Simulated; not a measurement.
# Cs, r2SCAN: a self-consistent calculation at fixed positions

Program: an electronic-structure code (development build), plane waves with its own PAW datasets. The cell is a known structure type with other elements put in, at an estimated volume. It was generated, and needn't be a real material.

## Input

Lengths are in Å, energies in eV and positions fractional. Keys for the starting density, mixing and convergence are left out.

```yaml
crystal:
  lattice:
    - [-2.357871, 2.357871, 1.941354]
    - [2.357871, -2.357871, 1.941354]
    - [2.357871, 2.357871, -1.941354]
  atoms:
    - { symbol: Cs, position: [0.0, 0.0, 0.0] }
kpoints:
  mp_grid: { grid: [6, 6, 5], shift: [0.5, 0.5, 0.5] }
magnetization:
  spin_polarized: false
scf:
  occupations: { method: fermi_dirac }
  lower_state_search: "off"
hamiltonian:
  pseudopotentials: { kind: paw }
  xc: r2scan
basis:
  ecutwfc: 500
```

## Result

- Free energy: -5685.0348 eV per cell, -5685.0348 eV per atom (its zero depends on the PAW datasets)
- Energy extrapolated to zero smearing: -5685.0087 eV per cell
- Valence electrons: 9
- k-points at the start of the run: 54
- Spin: not polarised

Electrons near each atom are the smooth valence density's integral over a sphere (radii in Å: Cs 1.40). The spheres may overlap, only waves up to 11 Å⁻¹ are summed, and the values aren't ionic charges.

| Atom | Electrons |
|---|---|
| Cs 1 | 6.73 |

Long-wave Fourier components of the smooth valence density, as its integral over the cell times exp(-iG·r), in electrons:

| h k l | d, Å | Re | Im |
|---|---|---|---|
| 0 0 1 | 3.334 | 3.47 | 0.00 |
| 1 -1 0 | 3.334 | 3.47 | 0.00 |
| 0 1 0 | 2.997 | 2.94 | 0.00 |
| 0 1 -1 | 2.997 | 2.95 | 0.00 |
| 1 0 0 | 2.997 | 2.94 | 0.00 |
| 1 0 -1 | 2.997 | 2.95 | 0.00 |
| 1 -1 1 | 2.358 | 1.56 | 0.00 |
| 1 -1 -1 | 2.358 | 1.56 | 0.00 |
| 1 1 -1 | 1.941 | 0.44 | 0.00 |
| 0 1 1 | 1.853 | 0.25 | 0.00 |
| 0 1 -2 | 1.853 | 0.25 | 0.00 |
| 1 0 1 | 1.853 | 0.25 | 0.00 |
| 1 0 -2 | 1.853 | 0.25 | 0.00 |
| 1 -2 0 | 1.853 | 0.25 | 0.00 |

This state isn't known to be the ground state.
